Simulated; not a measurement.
# IrS2, PBE: a self-consistent calculation at fixed positions

Program: an electronic-structure code (development build), plane waves with its own PAW datasets. The cell is a known structure type with other elements put in, at an estimated volume. It was generated, and needn't be a real material.

## Input

Lengths are in Å, energies in eV and positions fractional. Keys for the starting density, mixing and convergence are left out.

```yaml
crystal:
  lattice:
    - [3.139665, 1.926469, 0.0]
    - [3.139665, -1.926469, 0.0]
    - [0.002933, 0.0, -4.425214]
  atoms:
    - { symbol: Ir, position: [0.0, 0.0, 0.0] }
    - { symbol: S, position: [0.68935, 0.68935, 0.71167] }
    - { symbol: S, position: [0.31065, 0.31065, 0.28833] }
kpoints:
  mp_grid: { grid: [6, 6, 4], shift: [0.0, 0.0, 0.5] }
magnetization:
  spin_polarized: false
scf:
  occupations: { method: gaussian, width: 0.0712 }
  lower_state_search: "off"
hamiltonian:
  pseudopotentials: { kind: paw }
  xc: pbe
basis:
  ecutwfc: 420
```

## Result

- Free energy: -13739.4007 eV per cell, -4579.8002 eV per atom (its zero depends on the PAW datasets)
- Energy extrapolated to zero smearing: -13739.3956 eV per cell
- Valence electrons: 29
- k-points at the start of the run: 42
- Spin: not polarised

Electrons near each atom are the smooth valence density's integral over a sphere (radii in Å: Ir 1.40, S 1.32). The spheres may overlap, only waves up to 11 Å⁻¹ are summed, and the values aren't ionic charges.

| Atom | Electrons |
|---|---|
| Ir 1 | 15.91 |
| S 2 | 5.28 |
| S 3 | 5.28 |

Long-wave Fourier components of the smooth valence density, as the integral over the cell of the density times exp(-iG·r), in electrons:

| h k l | d, Å | Re | Im |
|---|---|---|---|
| 0 0 1 | 4.425 | 11.1 | 0.00 |
| 0 1 0 | 3.284 | 8.57 | 0.00 |
| 1 0 0 | 3.284 | 8.57 | 0.00 |
| 1 1 0 | 3.140 | 6.39 | 0.00 |
| 0 1 1 | 2.638 | 5.40 | 0.00 |
| 1 0 1 | 2.638 | 5.40 | 0.00 |
| 0 1 -1 | 2.637 | 12.5 | 0.00 |
| 1 0 -1 | 2.637 | 12.5 | 0.00 |
| 1 1 1 | 2.561 | 11.3 | 0.00 |
| 1 1 -1 | 2.560 | 6.46 | 0.00 |
| 0 0 2 | 2.213 | 4.63 | 0.00 |
| 1 -1 0 | 1.927 | 6.69 | 0.00 |
| 1 2 0 | 1.839 | 5.69 | 0.00 |
| 2 1 0 | 1.839 | 5.69 | 0.00 |

This state isn't known to be the ground state.
